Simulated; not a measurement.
# K4O4H4Cl4, r2SCAN: a self-consistent calculation at fixed positions

Program: an electronic-structure code (development build), plane waves with its own PAW datasets. The cell is a known structure type with other elements put in, at an estimated volume. It was generated, and needn't be a real material.

## Input

Lengths are in Å, energies in eV and positions fractional. Keys for the starting density, mixing and convergence are left out.

```yaml
crystal:
  lattice:
    - [6.247092, 0.0, 0.0]
    - [0.0, 7.502134, 0.0]
    - [-2.89891, 0.0, 6.250871]
  atoms:
    - { symbol: K, position: [0.25375, 0.11786, 0.96807] }
    - { symbol: K, position: [0.24625, 0.61786, 0.03193] }
    - { symbol: K, position: [0.74625, 0.88214, 0.03193] }
    - { symbol: K, position: [0.75375, 0.38214, 0.96807] }
    - { symbol: O, position: [0.1508, 0.3525, 0.1189] }
    - { symbol: O, position: [0.3492, 0.8525, 0.8811] }
    - { symbol: O, position: [0.8492, 0.6475, 0.8811] }
    - { symbol: O, position: [0.6508, 0.1475, 0.1189] }
    - { symbol: H, position: [0.22393, 0.349412, 0.2932] }
    - { symbol: H, position: [0.27607, 0.849412, 0.7068] }
    - { symbol: H, position: [0.77607, 0.650588, 0.7068] }
    - { symbol: H, position: [0.72393, 0.150588, 0.2932] }
    - { symbol: Cl, position: [0.3218, 0.409, 0.6886] }
    - { symbol: Cl, position: [0.1782, 0.909, 0.3114] }
    - { symbol: Cl, position: [0.6782, 0.591, 0.3114] }
    - { symbol: Cl, position: [0.8218, 0.091, 0.6886] }
kpoints:
  mp_grid: { grid: [3, 3, 3], shift: [0.0, 0.0, 0.0] }
magnetization:
  spin_polarized: false
scf:
  occupations: { method: fermi_dirac }
  lower_state_search: "off"
hamiltonian:
  pseudopotentials: { kind: paw }
  xc: r2scan
basis:
  ecutwfc: 500
```

## Result

- Free energy: -12840.7930 eV per cell, -802.5496 eV per atom (its zero depends on the PAW datasets)
- Energy extrapolated to zero smearing: -12840.4657 eV per cell
- Valence electrons: 92
- k-points at the start of the run: 10
- Spin: not polarised

Electrons near each atom are the smooth valence density's integral over a sphere (radii in Å: K 1.40, O 0.95, H 0.66, Cl 1.28). The spheres may overlap, only waves up to 11 Å⁻¹ are summed, and the values aren't ionic charges.

| Atom | Electrons |
|---|---|
| K 1 | 8.16 |
| K 2 | 8.16 |
| K 3 | 8.16 |
| K 4 | 8.16 |
| O 5 | 5.65 |
| O 6 | 5.65 |
| O 7 | 5.65 |
| O 8 | 5.65 |
| H 9 | 0.78 |
| H 10 | 0.78 |
| H 11 | 0.78 |
| H 12 | 0.78 |
| Cl 13 | 6.12 |
| Cl 14 | 6.12 |
| Cl 15 | 6.12 |
| Cl 16 | 6.12 |

Long-wave Fourier components of the smooth valence density, as its integral over the cell times exp(-iG·r), in electrons:

| h k l | d, Å | Re | Im |
|---|---|---|---|
| 0 0 1 | 6.251 | 36.6 | 0.00 |
| 0 1 1 | 4.802 | 0.55 | 0.00 |
| 0 1 -1 | 4.802 | -0.55 | 0.00 |
| 1 1 0 | 4.522 | -0.52 | 0.00 |
| 1 -1 0 | 4.522 | -0.52 | 0.00 |
| 1 1 -1 | 4.439 | -6.66 | 0.00 |
| 1 -1 -1 | 4.439 | -6.66 | 0.00 |
| 0 2 0 | 3.751 | 3.29 | 0.00 |
| 0 2 1 | 3.216 | -4.17 | 0.00 |
| 0 2 -1 | 3.216 | -4.17 | 0.00 |
| 1 1 1 | 3.190 | -7.46 | 0.00 |
| 1 -1 1 | 3.190 | -7.46 | 0.00 |
| 1 2 0 | 3.128 | 7.34 | 0.00 |
| 1 -2 0 | 3.128 | -7.34 | 0.00 |

This state isn't known to be the ground state.
